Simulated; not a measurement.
# SnLi, r2SCAN: a self-consistent calculation at fixed positions

Program: an electronic-structure code (development build), plane waves with its own PAW datasets. The system is an isolated atom, molecule or cluster in a periodic box.

## Input

Lengths are in Å, energies in eV and positions fractional. Keys for the starting density, mixing and convergence are left out.

```yaml
crystal:
  lattice:
    - [10.992332, 0.0, 0.0]
    - [0.0, 10.4506, 0.0]
    - [0.0, 0.0, 12.586091]
  atoms:
    - { symbol: Sn, position: [0.302323, 0.26794, 0.514071] }
    - { symbol: Li, position: [0.536274, 0.382967, 0.571549] }
kpoints:
  mp_grid: { grid: [1, 1, 1], shift: [0.0, 0.0, 0.0] }
magnetization:
  spin_polarized: false
scf:
  occupations: { method: fermi_dirac }
  lower_state_search: "off"
hamiltonian:
  pseudopotentials: { kind: paw }
  xc: r2scan
basis:
  ecutwfc: 500
```

## Result

- Free energy: -6239.8767 eV per cell, -3119.9384 eV per atom (its zero depends on the PAW datasets)
- Energy extrapolated to zero smearing: -6239.7570 eV per cell
- Valence electrons: 17
- k-points at the start of the run: 1
- Spin: not polarised

Electrons near each atom are the smooth valence density's integral over a sphere (radii in Å: Sn 1.40, Li 1.40). The spheres may overlap, only waves up to 11 Å⁻¹ are summed, and the values aren't ionic charges.

| Atom | Electrons |
|---|---|
| Sn 1 | 12.01 |
| Li 2 | 2.29 |

Long-wave Fourier components of the smooth valence density, as its integral over the cell times exp(-iG·r), in electrons:

| h k l | d, Å | Re | Im |
|---|---|---|---|
| 0 0 1 | 12.586 | -16.0 | 2.31 |
| 1 0 0 | 10.992 | -6.90 | -12.3 |
| 0 1 0 | 10.451 | -3.35 | -15.1 |
| 1 0 1 | 8.279 | 7.29 | 10.3 |
| 1 0 -1 | 8.279 | 5.47 | 13.2 |
| 0 1 1 | 8.040 | 4.91 | 13.4 |
| 0 1 -1 | 8.040 | 1.20 | 15.2 |
| 1 1 0 | 7.574 | -9.35 | 6.80 |
| 1 -1 0 | 7.574 | 13.9 | -4.68 |
| 1 1 1 | 6.489 | 8.05 | -6.52 |
| 1 1 -1 | 6.489 | 10.2 | -6.25 |
| 1 -1 1 | 6.489 | -12.2 | 5.99 |
| 1 -1 -1 | 6.489 | -14.3 | 2.68 |
| 0 0 2 | 6.293 | 13.5 | -3.94 |

This state isn't known to be the ground state.
